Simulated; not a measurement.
# Te2KGdCd2S2, PBE: a self-consistent calculation at fixed positions

Program: an electronic-structure code (development build), plane waves with its own PAW datasets. The cell is a stack of two films. It was generated, and needn't be a real material.

## Input

Lengths are in Å, energies in eV and positions fractional. Keys for the starting density, mixing and convergence are left out.

```yaml
crystal:
  lattice:
    - [4.377182, -0.029598, 0.130538]
    - [2.214223, -3.781906, -0.054533]
    - [0.473708, 0.502003, 15.436127]
  atoms:
    - { symbol: Te, position: [0.755329, 0.919271, 0.250015] }
    - { symbol: Te, position: [0.147566, 0.235525, 0.482038] }
    - { symbol: K, position: [0.106013, 0.25367, 0.078334] }
    - { symbol: Gd, position: [0.457181, 0.592503, 0.360009] }
    - { symbol: Cd, position: [0.807929, 0.297266, 0.671463] }
    - { symbol: Cd, position: [0.166226, 0.617378, 0.869598] }
    - { symbol: S, position: [0.120706, 0.640796, 0.720293] }
    - { symbol: S, position: [0.494868, 0.92938, 0.920172] }
kpoints:
  mp_grid: { grid: [5, 5, 2], shift: [0.0, 0.0, 0.5] }
magnetization:
  spin_polarized: false
scf:
  occupations: { method: fermi_dirac }
  lower_state_search: "off"
hamiltonian:
  pseudopotentials: { kind: paw }
  xc: pbe
basis:
  ecutwfc: 420
```

## Result

- Free energy: -43142.6427 eV per cell, -5392.8303 eV per atom (its zero depends on the PAW datasets)
- Energy extrapolated to zero smearing: -43142.2090 eV per cell
- Valence electrons: 111
- k-points at the start of the run: 25
- Spin: not polarised

Electrons near each atom are the smooth valence density's integral over a sphere (radii in Å: Te 1.40, K 1.40, Gd 1.40, Cd 1.40, S 1.32). The spheres may overlap, only waves up to 11 Å⁻¹ are summed, and the values aren't ionic charges.

| Atom | Electrons |
|---|---|
| Te 1 | 14.23 |
| Te 2 | 14.13 |
| K 3 | 7.86 |
| Gd 4 | 15.83 |
| Cd 5 | 18.58 |
| Cd 6 | 18.79 |
| S 7 | 5.36 |
| S 8 | 5.30 |

Long-wave Fourier components of the smooth valence density, as its integral over the cell times exp(-iG·r), in electrons:

| h k l | d, Å | Re | Im |
|---|---|---|---|
| 0 0 1 | 15.391 | -10.9 | 5.14 |
| 0 0 2 | 7.696 | -12.6 | 18.3 |
| 0 0 3 | 5.130 | 7.37 | 4.97 |
| 0 0 4 | 3.848 | -12.5 | 12.8 |
| 1 1 0 | 3.806 | 6.65 | 1.51 |
| 0 1 0 | 3.761 | -14.3 | -4.80 |
| 1 0 0 | 3.752 | 11.9 | -6.30 |
| 1 0 1 | 3.719 | 9.53 | 9.26 |
| 1 1 1 | 3.713 | -10.4 | 28.5 |
| 0 1 -1 | 3.709 | -5.18 | 30.7 |
| 1 1 -1 | 3.678 | -7.61 | 7.70 |
| 0 1 1 | 3.600 | 11.3 | 1.42 |
| 1 0 -1 | 3.576 | -1.27 | -24.1 |
| 1 0 2 | 3.491 | 28.5 | -39.2 |

This state isn't known to be the ground state.
